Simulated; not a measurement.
# Si4La2Ni5, PBE with spin-orbit coupling: a self-consistent calculation at fixed positions

Program: an electronic-structure code (development build), plane waves with its own PAW datasets. The cell is a known structure type with other elements put in, then strained and with its atoms displaced. It was generated, and needn't be a real material.

## Input

Lengths are in Å, energies in eV and positions fractional. Keys for the starting density, mixing and convergence are left out.

```yaml
crystal:
  lattice:
    - [0.019227, 5.547764, 0.00424]
    - [5.286345, -2.755642, 0.04698]
    - [1.013769, 2.772972, -5.909684]
  atoms:
    - { symbol: Si, position: [0.391689, 0.608487, 0.853847] }
    - { symbol: Si, position: [0.620145, 0.392439, 0.173011] }
    - { symbol: La, position: [0.071708, 0.780358, 0.648789] }
    - { symbol: La, position: [0.917677, 0.195936, 0.358253] }
    - { symbol: Ni, position: [0.451425, 0.287176, 0.870609] }
    - { symbol: Ni, position: [0.034136, 0.714274, 0.133048] }
    - { symbol: Ni, position: [0.56525, 0.728046, 0.107049] }
    - { symbol: Ni, position: [0.948695, 0.286041, 0.87387] }
    - { symbol: Ni, position: [0.47832, 0.49997, 0.505511] }
    - { symbol: Si, position: [0.448725, 0.070012, 0.15084] }
    - { symbol: Si, position: [0.538135, 0.937533, 0.840029] }
kpoints:
  mp_grid: { grid: [4, 4, 3], shift: [0.0, 0.0, 0.5] }
magnetization:
  noncollinear: true
  spin_orbit: true
scf:
  occupations: { method: fermi_dirac }
hamiltonian:
  pseudopotentials: { kind: paw_fr }
  xc: pbe
basis:
  ecutwfc: 420
```

## Result

- Free energy: -44250.9833 eV per cell, -4022.8167 eV per atom (its zero depends on the PAW datasets)
- Energy extrapolated to zero smearing: -44250.8779 eV per cell
- Valence electrons: 128
- k-points at the start of the run: 26
- Spin: spinor wavefunctions, with every site's spin moment under 0.01 μB

Electrons near each atom are the smooth valence density's integral over a sphere (radii in Å: Si 1.40, La 1.40, Ni 1.38). The spheres may overlap, only waves up to 11 Å⁻¹ are summed, and the values aren't ionic charges.

| Atom | Electrons |
|---|---|
| Si 1 | 4.85 |
| Si 2 | 4.77 |
| La 3 | 8.23 |
| La 4 | 8.22 |
| Ni 5 | 18.03 |
| Ni 6 | 17.99 |
| Ni 7 | 18.02 |
| Ni 8 | 17.95 |
| Ni 9 | 17.75 |
| Si 10 | 4.71 |
| Si 11 | 4.73 |

Long-wave Fourier components of the smooth valence density, as its integral over the cell times exp(-iG·r), in electrons:

| h k l | d, Å | Re | Im |
|---|---|---|---|
| 0 0 1 | 5.921 | 27.1 | 1.86 |
| 0 1 0 | 5.229 | -25.0 | 0.48 |
| 1 0 1 | 4.662 | 11.0 | 1.47 |
| 1 -1 0 | 4.642 | 11.3 | 1.10 |
| 1 0 0 | 4.426 | -10.9 | 1.38 |
| 1 -1 1 | 4.402 | -11.7 | -1.39 |
| 0 1 1 | 4.269 | 34.1 | -0.80 |
| 0 1 -1 | 3.644 | -24.3 | 3.30 |
| 1 0 2 | 3.194 | -18.7 | -0.78 |
| 1 -1 -1 | 3.190 | -13.4 | -1.04 |
| 1 0 -1 | 2.973 | 1.66 | 6.67 |
| 1 1 1 | 2.968 | -21.9 | -0.96 |
| 1 -1 2 | 2.964 | 4.94 | 4.93 |
| 0 0 2 | 2.960 | 10.4 | -0.33 |

This state isn't known to be the ground state.
